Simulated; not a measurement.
# F5BaPb, PBE: a self-consistent calculation at fixed positions

Program: an electronic-structure code (development build), plane waves with its own PAW datasets. The cell is a crystal's, with a point defect. It was generated, and needn't be a real material.

## Input

Lengths are in Å, energies in eV and positions fractional. Keys for the starting density, mixing and convergence are left out.

```yaml
crystal:
  lattice:
    - [4.914688, 0.013084, 0.046996]
    - [-0.571482, 4.906096, -0.053433]
    - [-0.539991, -0.711377, 4.912634]
  atoms:
    - { symbol: F, position: [0.274184, 0.269954, 0.867328] }
    - { symbol: F, position: [0.861882, 0.263066, 0.285674] }
    - { symbol: F, position: [0.268837, 0.855966, 0.261839] }
    - { symbol: F, position: [0.72177, 0.725763, 0.136537] }
    - { symbol: F, position: [0.736483, 0.144597, 0.729474] }
    - { symbol: Ba, position: [0.488057, 0.497537, 0.508784] }
    - { symbol: Pb, position: [0.010281, 0.998614, 0.99804] }
kpoints:
  mp_grid: { grid: [4, 4, 4], shift: [0.5, 0.0, 0.5] }
magnetization:
  spin_polarized: false
scf:
  occupations: { method: fermi_dirac }
  lower_state_search: "off"
hamiltonian:
  pseudopotentials: { kind: paw }
  xc: pbe
basis:
  ecutwfc: 420
```

## Result

- Free energy: -21900.6523 eV per cell, -3128.6646 eV per atom (its zero depends on the PAW datasets)
- Energy extrapolated to zero smearing: -21900.5942 eV per cell
- Valence electrons: 59
- k-points at the start of the run: 32
- Spin: not polarised

Electrons near each atom are the smooth valence density's integral over a sphere (radii in Å: F 0.96, Ba 1.40, Pb 1.40). The spheres may overlap, only waves up to 11 Å⁻¹ are summed, and the values aren't ionic charges.

| Atom | Electrons |
|---|---|
| F 1 | 6.75 |
| F 2 | 6.74 |
| F 3 | 6.74 |
| F 4 | 6.71 |
| F 5 | 6.72 |
| Ba 6 | 7.36 |
| Pb 7 | 12.49 |

Long-wave Fourier components of the smooth valence density, as its integral over the cell times exp(-iG·r), in electrons:

| h k l | d, Å | Re | Im |
|---|---|---|---|
| 0 0 1 | 4.910 | 10.1 | -6.00 |
| 0 1 0 | 4.850 | 9.89 | -6.48 |
| 1 0 0 | 4.850 | 4.95 | 3.90 |
| 0 1 -1 | 3.748 | -0.74 | 1.21 |
| 1 -1 0 | 3.675 | 10.4 | 3.26 |
| 1 0 -1 | 3.672 | 9.88 | 1.91 |
| 1 0 1 | 3.265 | 11.5 | -5.00 |
| 1 1 0 | 3.228 | 13.3 | -4.53 |
| 0 1 1 | 3.214 | 22.0 | 2.11 |
| 1 -1 1 | 2.981 | 10.7 | 2.99 |
| 1 1 -1 | 2.951 | 9.16 | 3.13 |
| 1 -1 -1 | 2.905 | 15.4 | -6.40 |
| 1 1 1 | 2.499 | -16.3 | -3.07 |
| 0 0 2 | 2.455 | -6.81 | 1.60 |

This state isn't known to be the ground state.
